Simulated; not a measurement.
# SnTl2Zr, LDA with spin-orbit coupling: a self-consistent calculation at fixed positions

Program: an electronic-structure code (development build), plane waves with its own PAW datasets. The cell is a known structure type with other elements put in, then strained and with its atoms displaced. It was generated, and needn't be a real material.

## Input

Lengths are in Å, energies in eV and positions fractional. Keys for the starting density, mixing and convergence are left out.

```yaml
crystal:
  lattice:
    - [-0.079999, 3.556673, 3.655257]
    - [3.519374, -0.041827, 3.617085]
    - [3.576016, 3.575142, -0.098468]
  atoms:
    - { symbol: Sn, position: [0.542518, 0.496776, 0.514359] }
    - { symbol: Tl, position: [0.288405, 0.242402, 0.208112] }
    - { symbol: Tl, position: [0.741989, 0.774934, 0.761462] }
    - { symbol: Zr, position: [0.960465, 0.038099, 0.021295] }
kpoints:
  mp_grid: { grid: [4, 4, 4], shift: [0.5, 0.5, 0.5] }
magnetization:
  noncollinear: true
  spin_orbit: true
scf:
  occupations: { method: fermi_dirac }
hamiltonian:
  pseudopotentials: { kind: paw_fr }
  xc: lda
basis:
  ecutwfc: 420
```

## Result

- Free energy: -32320.3602 eV per cell, -8080.0900 eV per atom (its zero depends on the PAW datasets)
- Energy extrapolated to zero smearing: -32320.2939 eV per cell
- Valence electrons: 52
- k-points at the start of the run: 32
- Spin: spinor wavefunctions, with every site's spin moment under 0.01 μB

Electrons near each atom are the smooth valence density's integral over a sphere (radii in Å: Sn 1.40, Tl 1.40, Zr 1.40). The spheres may overlap, only waves up to 11 Å⁻¹ are summed, and the values aren't ionic charges.

| Atom | Electrons |
|---|---|
| Sn 1 | 12.27 |
| Tl 2 | 11.51 |
| Tl 3 | 11.49 |
| Zr 4 | 9.96 |

Long-wave Fourier components of the smooth valence density, as its integral over the cell times exp(-iG·r), in electrons:

| h k l | d, Å | Re | Im |
|---|---|---|---|
| 0 0 1 | 4.244 | 0.77 | 0.12 |
| 1 0 0 | 4.216 | -4.84 | 5.02 |
| 0 1 0 | 4.158 | -0.65 | -2.24 |
| 1 1 1 | 4.095 | -4.03 | 2.50 |
| 1 1 0 | 3.683 | -0.12 | 0.27 |
| 1 0 1 | 3.586 | -0.66 | -2.41 |
| 0 1 1 | 3.586 | 0.07 | -3.94 |
| 1 0 -1 | 2.619 | 22.6 | -1.49 |
| 0 1 -1 | 2.591 | 23.3 | -1.47 |
| 2 1 1 | 2.548 | 21.5 | -5.01 |
| 1 -1 0 | 2.545 | 21.7 | -0.15 |
| 1 1 2 | 2.527 | 21.5 | -3.62 |
| 1 2 1 | 2.522 | 21.6 | -4.99 |
| 1 1 -1 | 2.243 | -3.94 | 1.94 |

This state isn't known to be the ground state.
